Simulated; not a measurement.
# Ag2In4, a composed functional: a self-consistent calculation at fixed positions

Program: an electronic-structure code (development build), plane waves with its own PAW datasets. The cell is strained, with displaced atoms. It was generated, and needn't be a real material.

## Input

Lengths are in Å, energies in eV and positions fractional. Keys for the starting density, mixing and convergence are left out.

```yaml
crystal:
  lattice:
    - [0.000595, 0.027604, 5.477175]
    - [3.38079, -3.371522, 2.722035]
    - [3.398559, 3.389886, -2.721305]
  atoms:
    - { symbol: Ag, position: [0.282037, 0.9994, 0.03678] }
    - { symbol: Ag, position: [0.751531, 0.990564, 0.985013] }
    - { symbol: In, position: [0.642789, 0.531784, 0.833303] }
    - { symbol: In, position: [0.168648, 0.172562, 0.500318] }
    - { symbol: In, position: [0.34463, 0.497904, 0.177881] }
    - { symbol: In, position: [0.837644, 0.843796, 0.500518] }
kpoints:
  mp_grid: { grid: [3, 2, 2], shift: [0, 0, 0] }
magnetization:
  spin_polarized: false
scf:
  occupations: { method: fermi_dirac, width: 0.1218 }
hamiltonian:
  pseudopotentials: { kind: paw }
  xc:
    exchange: pbe
    correlation: pbe
    exx: { coeff: 0.136, omega: 0.111 }
basis:
  ecutwfc: 420
```

## Result

The hybrid ran on the mesh above. Its free energy and density were then corrected to a 4×4×4 mesh, by adding the change that a PBE run showed between the two meshes.

- Free energy: -37584.2737 eV per cell, -6264.0456 eV per atom (its zero depends on the PAW datasets)
- Valence electrons: 90
- k-points at the start of the run: 8
- Spin: not polarised

Electrons near each atom are the smooth valence density's integral over a sphere (radii in Å: Ag 1.40, In 1.40). The spheres may overlap, only waves up to 11 Å⁻¹ are summed, and the values aren't ionic charges.

| Atom | Electrons |
|---|---|
| Ag 1 | 18.29 |
| Ag 2 | 18.27 |
| In 3 | 11.46 |
| In 4 | 11.45 |
| In 5 | 11.45 |
| In 6 | 11.47 |

Long-wave Fourier components of the smooth valence density, as its integral over the cell times exp(-iG·r), in electrons:

| h k l | d, Å | Re | Im |
|---|---|---|---|
| 0 0 1 | 4.810 | 20.6 | -2.44 |
| 0 1 0 | 4.784 | 22.1 | 2.36 |
| 1 0 0 | 4.284 | -4.59 | -0.33 |
| 1 1 0 | 4.261 | -3.34 | 0.42 |
| 1 0 -1 | 4.260 | 0.64 | 0.71 |
| 1 1 -1 | 4.242 | 0.31 | -0.45 |
| 0 1 -1 | 3.394 | 12.3 | 3.51 |
| 0 1 1 | 3.390 | 9.09 | 0.67 |
| 2 1 -1 | 2.739 | 4.26 | 1.67 |
| 1 0 1 | 2.670 | -26.0 | 1.12 |
| 1 1 1 | 2.663 | 13.4 | -0.74 |
| 1 -1 0 | 2.660 | 20.9 | 1.85 |
| 1 -1 -1 | 2.654 | -15.7 | -1.36 |
| 1 0 -2 | 2.652 | 25.3 | 1.54 |

This state isn't known to be the ground state.
